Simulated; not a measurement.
# GaAs, r2SCAN: a self-consistent calculation at fixed positions

Program: an electronic-structure code (development build), plane waves with its own PAW datasets. The cell is a known structure type with other elements put in, at an estimated volume. It was generated, and needn't be a real material.

## Input

Lengths are in Å, energies in eV and positions fractional. Keys for the starting density, mixing and convergence are left out.

```yaml
crystal:
  lattice:
    - [0.0, 2.92255, 2.92255]
    - [2.92255, 0.0, 2.92255]
    - [2.92255, 2.92255, 0.0]
  atoms:
    - { symbol: Ga, position: [0.0, 0.0, 0.0] }
    - { symbol: As, position: [0.25, 0.25, 0.25] }
kpoints:
  mp_grid: { grid: [5, 5, 5], shift: [0.0, 0.0, 0.0] }
magnetization:
  spin_polarized: false
scf:
  occupations: { method: tetrahedron }
  lower_state_search: "off"
hamiltonian:
  pseudopotentials: { kind: paw }
  xc: r2scan
basis:
  ecutwfc: 500
```

## Result

- Free energy: -8655.6214 eV per cell, -4327.8107 eV per atom (its zero depends on the PAW datasets)
- Valence electrons: 28
- k-points at the start of the run: 10
- Spin: not polarised

Electrons near each atom are the smooth valence density's integral over a sphere (radii in Å: Ga 1.40, As 1.40). The spheres may overlap, only waves up to 11 Å⁻¹ are summed, and the values aren't ionic charges.

| Atom | Electrons |
|---|---|
| Ga 1 | 12.03 |
| As 2 | 14.23 |

Long-wave Fourier components of the smooth valence density, as its integral over the cell times exp(-iG·r), in electrons:

| h k l | d, Å | Re | Im |
|---|---|---|---|
| 0 0 1 | 3.375 | 9.61 | -10.9 |
| 0 1 0 | 3.375 | 9.61 | -10.9 |
| 1 0 0 | 3.375 | 9.61 | -10.9 |
| 1 1 1 | 3.375 | 9.61 | 10.9 |
| 0 1 1 | 2.923 | -0.97 | 0.00 |
| 1 0 1 | 2.923 | -0.97 | 0.00 |
| 1 1 0 | 2.923 | -0.97 | 0.00 |
| 0 1 -1 | 2.067 | 14.5 | 0.00 |
| 1 0 -1 | 2.067 | 14.5 | 0.00 |
| 1 1 2 | 2.067 | 14.5 | 0.00 |
| 1 2 1 | 2.067 | 14.5 | 0.00 |
| 1 -1 0 | 2.067 | 14.5 | 0.00 |
| 2 1 1 | 2.067 | 14.5 | 0.00 |
| 0 1 2 | 1.762 | 6.22 | 6.15 |

This state isn't known to be the ground state.
